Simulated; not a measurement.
# VKNa2O2, r2SCAN +U with spin-orbit coupling: a self-consistent calculation at fixed positions

Program: an electronic-structure code (development build), plane waves with its own PAW datasets. The cell is a known structure type with other elements put in, at an estimated volume. It was generated, and needn't be a real material.

## Input

Lengths are in Å, energies in eV and positions fractional. Keys for the starting density, mixing and convergence are left out.

```yaml
crystal:
  lattice:
    - [0.0, 4.353573, 0.0]
    - [4.353573, 0.0, 0.0]
    - [2.176786, 2.176786, -5.478942]
  atoms:
    - { symbol: V, position: [0.0, 0.0, 0.0], spin: 2, spin_axis: [-0.81888, 0.54633, 0.17598] }
    - { symbol: K, position: [0.581, 0.581, 0.838] }
    - { symbol: Na, position: [0.266, 0.766, 0.468] }
    - { symbol: Na, position: [0.766, 0.266, 0.468] }
    - { symbol: O, position: [0.833, 0.833, 0.334] }
    - { symbol: O, position: [0.159, 0.159, 0.682] }
kpoints:
  mp_grid: { grid: [5, 5, 4], shift: [0.5, 0.5, 0.5] }
magnetization:
  noncollinear: true
  spin_orbit: true
scf:
  occupations: { method: fermi_dirac, width: 0.1275 }
hamiltonian:
  pseudopotentials: { kind: paw_fr }
  xc: r2scan
  hubbard:
    projectors: all-electron-ortho-atomic
    sites: [{ species: V, l: d, u_eff: 4.66 }]
basis:
  ecutwfc: 500
```

## Result

- Free energy: -8572.2037 eV per cell, -1428.7006 eV per atom (its zero depends on the PAW datasets)
- Energy extrapolated to zero smearing: -8572.1916 eV per cell
- Valence electrons: 52
- k-points at the start of the run: 100
- Spin: spinor wavefunctions
- Total spin moment of the cell: about (-1.7, 1.1, 0.4) μB

Electrons near each atom are the smooth valence density's integral over a sphere (radii in Å: V 1.40, K 1.40, Na 1.40, O 0.95). The spheres may overlap, only waves up to 11 Å⁻¹ are summed, and the values aren't ionic charges. The spin moments are the program's own, under a smooth weight round each atom that overlaps its neighbours', so an atom can show some of a neighbour's spin and they needn't add up to the total.

| Atom | Electrons | Spin moment (x, y, z), μB |
|---|---|---|
| V 1 | 12.92 | -1.49, 0.99, 0.32 |
| K 2 | 7.92 | -0.01, 0.00, 0.00 |
| Na 3 | 8.42 | 0.01, -0.01, 0.00 |
| Na 4 | 8.42 | 0.01, -0.01, 0.00 |
| O 5 | 5.74 | -0.02, 0.01, 0.00 |
| O 6 | 5.75 | -0.05, 0.04, 0.01 |

Eigenvalues of the Hubbard occupation matrices (spin and orbital together):

- V 1 3d: 0.00 0.01 0.11 0.11 0.15 0.15 0.37 0.64 0.99 0.99

Long-wave Fourier components of the smooth valence density, as its integral over the cell times exp(-iG·r), in electrons:

| h k l | d, Å | Re | Im |
|---|---|---|---|
| 0 0 1 | 5.479 | -5.87 | 3.17 |
| 0 1 0 | 4.046 | 9.92 | 3.22 |
| 1 0 0 | 4.046 | 9.92 | 3.22 |
| 0 1 1 | 4.046 | 9.92 | -3.22 |
| 1 0 1 | 4.046 | 9.92 | -3.22 |
| 1 -1 0 | 3.078 | 9.31 | 0.00 |
| 1 1 1 | 3.078 | 9.31 | 0.00 |
| 0 1 -1 | 2.798 | -1.01 | 4.04 |
| 1 0 -1 | 2.798 | -1.01 | 4.04 |
| 0 1 2 | 2.798 | -1.01 | -4.04 |
| 1 0 2 | 2.798 | -1.01 | -4.04 |
| 0 0 2 | 2.740 | 12.8 | 9.69 |
| 1 1 0 | 2.684 | 18.4 | -6.62 |
| 1 -1 1 | 2.684 | 18.4 | 6.62 |

This state isn't known to be the ground state.
